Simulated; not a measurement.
# Nb2S2Re2, PBE with spin-orbit coupling: a self-consistent calculation at fixed positions

Program: an electronic-structure code (development build), plane waves with its own PAW datasets. The cell is a known structure type with other elements put in, at an estimated volume. It was generated, and needn't be a real material.

## Input

Lengths are in Å, energies in eV and positions fractional. Keys for the starting density, mixing and convergence are left out.

```yaml
crystal:
  lattice:
    - [0.0, 0.0, 4.656065]
    - [3.343559, 0.0, 0.0]
    - [1.671779, 5.954084, -2.328032]
  atoms:
    - { symbol: Nb, position: [0.6188, 0.8812, 0.2376], spin: 1, spin_axis: [0.25299, 0.90104, -0.3523] }
    - { symbol: Nb, position: [0.3812, 0.1188, 0.7624], spin: 1, spin_axis: [0.25299, 0.90104, -0.3523] }
    - { symbol: S, position: [0.221, 0.5, 0.0] }
    - { symbol: S, position: [0.779, 0.5, 0.0] }
    - { symbol: Re, position: [0.211, 0.789, 0.422], spin: 2, spin_axis: [0.25299, 0.90104, -0.3523] }
    - { symbol: Re, position: [0.789, 0.211, 0.578], spin: 2, spin_axis: [0.25299, 0.90104, -0.3523] }
kpoints:
  mp_grid: { grid: [4, 6, 3], shift: [0.0, 0.0, 0.0] }
magnetization:
  noncollinear: true
  spin_orbit: true
scf:
  occupations: { method: fermi_dirac }
hamiltonian:
  pseudopotentials: { kind: paw_fr }
  xc: pbe
basis:
  ecutwfc: 420
```

## Result

- Free energy: -32698.0861 eV per cell, -5449.6810 eV per atom (its zero depends on the PAW datasets)
- Energy extrapolated to zero smearing: -32698.0132 eV per cell
- Valence electrons: 68
- k-points at the start of the run: 38
- Spin: spinor wavefunctions, with every site's spin moment under 0.01 μB

Electrons near each atom are the smooth valence density's integral over a sphere (radii in Å: Nb 1.40, S 1.32, Re 1.40). The spheres may overlap, only waves up to 11 Å⁻¹ are summed, and the values aren't ionic charges.

| Atom | Electrons |
|---|---|
| Nb 1 | 11.93 |
| Nb 2 | 11.93 |
| S 3 | 5.80 |
| S 4 | 5.80 |
| Re 5 | 13.77 |
| Re 6 | 13.77 |

Long-wave Fourier components of the smooth valence density, as its integral over the cell times exp(-iG·r), in electrons:

| h k l | d, Å | Re | Im |
|---|---|---|---|
| 0 0 1 | 5.954 | -11.3 | 0.00 |
| 1 0 0 | 4.336 | -6.94 | 0.00 |
| 1 0 -1 | 4.336 | -6.94 | 0.00 |
| 0 1 0 | 3.219 | 9.37 | 0.00 |
| 0 1 1 | 3.219 | 9.37 | 0.00 |
| 1 0 1 | 3.021 | -1.50 | 0.00 |
| 1 0 -2 | 3.021 | -1.50 | 0.00 |
| 0 0 2 | 2.977 | 0.92 | 0.00 |
| 1 1 0 | 2.716 | 1.80 | 0.00 |
| 1 -1 -1 | 2.716 | 1.79 | 0.00 |
| 0 1 -1 | 2.557 | -19.8 | 0.00 |
| 0 1 2 | 2.557 | -19.8 | 0.00 |
| 1 -1 0 | 2.471 | -12.8 | 0.00 |
| 1 1 -1 | 2.471 | -12.8 | 0.00 |

This state isn't known to be the ground state.
